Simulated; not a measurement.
# Cd2MnSe2O6, a composed functional: a self-consistent calculation at fixed positions

Program: an electronic-structure code (development build), plane waves with its own PAW datasets. The cell is a known structure type with other elements put in, then strained and with its atoms displaced. It was generated, and needn't be a real material.

## Input

Lengths are in Å, energies in eV and positions fractional. Keys for the starting density, mixing and convergence are left out.

```yaml
crystal:
  lattice:
    - [2.552244, 4.6282, -0.017999]
    - [-2.828502, 4.787697, 0.111209]
    - [-0.051097, -3.078996, 6.052399]
  atoms:
    - { symbol: Cd, position: [0.183635, 0.217878, 0.581464] }
    - { symbol: Cd, position: [0.766034, 0.818383, 0.442787] }
    - { symbol: Mn, position: [0.040433, 0.98751, 0.01896] }
    - { symbol: Se, position: [0.655136, 0.611065, 0.901918] }
    - { symbol: Se, position: [0.383034, 0.401234, 0.149027] }
    - { symbol: O, position: [0.740653, 0.285727, 0.781641] }
    - { symbol: O, position: [0.748437, 0.751135, 0.78763] }
    - { symbol: O, position: [0.246531, 0.782748, 0.775337] }
    - { symbol: O, position: [0.245569, 0.736492, 0.231742] }
    - { symbol: O, position: [0.708489, 0.265998, 0.231933] }
    - { symbol: O, position: [0.29207, 0.234762, 0.249343] }
kpoints:
  mp_grid: { grid: [4, 4, 3], shift: [0.5, 0.0, 0.0] }
magnetization:
  spin_polarized: false
scf:
  occupations: { method: fermi_dirac }
  lower_state_search: "off"
hamiltonian:
  pseudopotentials: { kind: paw }
  xc: { exchange: { rpbe: 0.5, slater: 0.5 }, correlation: pbesol }
basis:
  ecutwfc: 420
```

## Result

- Free energy: -34385.2513 eV per cell, -3125.9319 eV per atom (its zero depends on the PAW datasets)
- Energy extrapolated to zero smearing: -34385.1239 eV per cell
- Valence electrons: 123
- k-points at the start of the run: 24
- Spin: not polarised

Electrons near each atom are the smooth valence density's integral over a sphere (radii in Å: Cd 1.40, Mn 1.40, Se 1.40, O 0.95). The spheres may overlap, only waves up to 11 Å⁻¹ are summed, and the values aren't ionic charges.

| Atom | Electrons |
|---|---|
| Cd 1 | 18.51 |
| Cd 2 | 18.55 |
| Mn 3 | 14.51 |
| Se 4 | 17.32 |
| Se 5 | 18.84 |
| O 6 | 5.83 |
| O 7 | 5.80 |
| O 8 | 5.62 |
| O 9 | 5.90 |
| O 10 | 6.17 |
| O 11 | 5.78 |

Long-wave Fourier components of the smooth valence density, as its integral over the cell times exp(-iG·r), in electrons:

| h k l | d, Å | Re | Im |
|---|---|---|---|
| 0 0 1 | 6.078 | 5.60 | -2.56 |
| 0 1 0 | 4.686 | 1.58 | 0.65 |
| 1 1 -1 | 4.533 | 10.4 | 1.28 |
| 1 0 0 | 4.383 | 0.67 | 0.12 |
| 1 1 0 | 4.209 | -3.52 | -3.04 |
| 0 1 -1 | 4.151 | -3.33 | 3.36 |
| 1 0 -1 | 4.122 | 3.40 | -7.25 |
| 0 1 1 | 3.387 | -17.3 | 4.63 |
| 1 1 -2 | 3.244 | -24.1 | -3.05 |
| 1 0 1 | 3.171 | -15.2 | 5.72 |
| 0 0 2 | 3.039 | 2.50 | -2.18 |
| 1 1 1 | 2.906 | 55.1 | -8.76 |
| 1 0 -2 | 2.889 | 52.3 | 10.4 |
| 0 1 -2 | 2.832 | 47.0 | 7.61 |

This state isn't known to be the ground state.
